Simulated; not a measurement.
# As4K2Ru2, PBE0: a self-consistent calculation at fixed positions

Program: an electronic-structure code (development build), plane waves with its own PAW datasets. The cell is a known structure type with other elements put in, at an estimated volume. It was generated, and needn't be a real material.

## Input

Lengths are in Å, energies in eV and positions fractional. Keys for the starting density, mixing and convergence are left out.

```yaml
crystal:
  lattice:
    - [4.327181, 0.0, 0.0]
    - [0.0, 4.327181, 0.0]
    - [0.0, 0.0, 8.9791]
  atoms:
    - { symbol: As, position: [0.75, 0.25, 0.0] }
    - { symbol: As, position: [0.25, 0.75, 0.0] }
    - { symbol: K, position: [0.25, 0.25, 0.6598] }
    - { symbol: K, position: [0.75, 0.75, 0.3402] }
    - { symbol: Ru, position: [0.25, 0.25, 0.0768] }
    - { symbol: Ru, position: [0.75, 0.75, 0.9232] }
    - { symbol: As, position: [0.25, 0.25, 0.3188] }
    - { symbol: As, position: [0.75, 0.75, 0.6812] }
kpoints:
  mp_grid: { grid: [3, 3, 1], shift: [0, 0, 0] }
magnetization:
  spin_polarized: false
scf:
  occupations: { method: fermi_dirac }
hamiltonian:
  pseudopotentials: { kind: paw }
  xc: pbe0
basis:
  ecutwfc: 420
```

## Result

The hybrid ran on the mesh above. Its free energy and density were then corrected to a 4×4×2 mesh, by adding the change that a PBE run showed between the two meshes.

- Free energy: -34263.7499 eV per cell, -4282.9687 eV per atom (its zero depends on the PAW datasets)
- Valence electrons: 110
- k-points at the start of the run: 3
- Spin: not polarised

Electrons near each atom are the smooth valence density's integral over a sphere (radii in Å: As 1.40, K 1.40, Ru 1.40). The spheres may overlap, only waves up to 11 Å⁻¹ are summed, and the values aren't ionic charges.

| Atom | Electrons |
|---|---|
| As 1 | 14.98 |
| As 2 | 14.98 |
| K 3 | 7.94 |
| K 4 | 7.94 |
| Ru 5 | 16.12 |
| Ru 6 | 16.12 |
| As 7 | 14.28 |
| As 8 | 14.28 |

Long-wave Fourier components of the smooth valence density, as its integral over the cell times exp(-iG·r), in electrons:

| h k l | d, Å | Re | Im |
|---|---|---|---|
| 0 0 1 | 8.979 | 34.3 | 0.00 |
| 0 0 2 | 4.490 | 17.1 | 0.00 |
| 0 1 1 | 3.898 | -21.8 | 0.00 |
| 0 1 -1 | 3.898 | 21.8 | 0.00 |
| 1 0 1 | 3.898 | -21.8 | 0.00 |
| 1 0 -1 | 3.898 | 21.8 | 0.00 |
| 0 1 2 | 3.116 | -10.4 | 0.00 |
| 0 1 -2 | 3.116 | 10.4 | 0.00 |
| 1 0 2 | 3.116 | -10.4 | 0.00 |
| 1 0 -2 | 3.116 | 10.4 | 0.00 |
| 1 1 0 | 3.060 | -29.9 | 0.00 |
| 1 -1 0 | 3.060 | 29.9 | 0.00 |
| 0 0 3 | 2.993 | 51.7 | 0.00 |
| 1 1 1 | 2.896 | 16.5 | 0.00 |

This state isn't known to be the ground state.
